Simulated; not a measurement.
# BiAgRb2Cl6, r2SCAN: a self-consistent calculation at fixed positions

Program: an electronic-structure code (development build), plane waves with its own PAW datasets. The cell is a known structure type with other elements put in, at an estimated volume. It was generated, and needn't be a real material.

## Input

Lengths are in Å, energies in eV and positions fractional. Keys for the starting density, mixing and convergence are left out.

```yaml
crystal:
  lattice:
    - [0.0, 5.436418, 5.436418]
    - [5.436418, 0.0, 5.436418]
    - [5.436418, 5.436418, 0.0]
  atoms:
    - { symbol: Bi, position: [0.0, 0.0, 0.0] }
    - { symbol: Ag, position: [0.5, 0.5, 0.5] }
    - { symbol: Rb, position: [0.75, 0.75, 0.75] }
    - { symbol: Rb, position: [0.25, 0.25, 0.25] }
    - { symbol: Cl, position: [0.7522, 0.7522, 0.2478] }
    - { symbol: Cl, position: [0.2478, 0.2478, 0.7522] }
    - { symbol: Cl, position: [0.2478, 0.7522, 0.7522] }
    - { symbol: Cl, position: [0.7522, 0.2478, 0.2478] }
    - { symbol: Cl, position: [0.7522, 0.2478, 0.7522] }
    - { symbol: Cl, position: [0.2478, 0.7522, 0.2478] }
kpoints:
  mp_grid: { grid: [3, 3, 3], shift: [0.0, 0.0, 0.0] }
magnetization:
  spin_polarized: false
scf:
  occupations: { method: fermi_dirac, width: 0.0581 }
  lower_state_search: "off"
hamiltonian:
  pseudopotentials: { kind: paw }
  xc: r2scan
basis:
  ecutwfc: 500
```

## Result

- Free energy: -33087.3789 eV per cell, -3308.7379 eV per atom (its zero depends on the PAW datasets)
- Energy extrapolated to zero smearing: -33087.3789 eV per cell
- Valence electrons: 94
- k-points at the start of the run: 4
- Spin: not polarised

Electrons near each atom are the smooth valence density's integral over a sphere (radii in Å: Bi 1.40, Ag 1.40, Rb 1.40, Cl 1.28). The spheres may overlap, only waves up to 11 Å⁻¹ are summed, and the values aren't ionic charges.

| Atom | Electrons |
|---|---|
| Bi 1 | 12.56 |
| Ag 2 | 17.84 |
| Rb 3 | 7.42 |
| Rb 4 | 7.42 |
| Cl 5 | 6.21 |
| Cl 6 | 6.21 |
| Cl 7 | 6.21 |
| Cl 8 | 6.21 |
| Cl 9 | 6.21 |
| Cl 10 | 6.21 |

Long-wave Fourier components of the smooth valence density, as its integral over the cell times exp(-iG·r), in electrons:

| h k l | d, Å | Re | Im |
|---|---|---|---|
| 0 0 1 | 6.277 | -4.17 | 0.00 |
| 0 1 0 | 6.277 | -4.17 | 0.00 |
| 1 0 0 | 6.277 | -4.17 | 0.00 |
| 1 1 1 | 6.277 | -4.17 | 0.00 |
| 0 1 1 | 5.436 | 26.3 | 0.00 |
| 1 0 1 | 5.436 | 26.3 | 0.00 |
| 1 1 0 | 5.436 | 26.3 | 0.00 |
| 1 2 1 | 3.844 | 25.6 | 0.00 |
| 2 1 1 | 3.844 | 25.6 | 0.00 |
| 0 1 -1 | 3.844 | 25.6 | 0.00 |
| 1 0 -1 | 3.844 | 25.6 | 0.00 |
| 1 1 2 | 3.844 | 25.6 | 0.00 |
| 1 -1 0 | 3.844 | 25.6 | 0.00 |
| 0 1 2 | 3.278 | -5.04 | 0.00 |

This state isn't known to be the ground state.
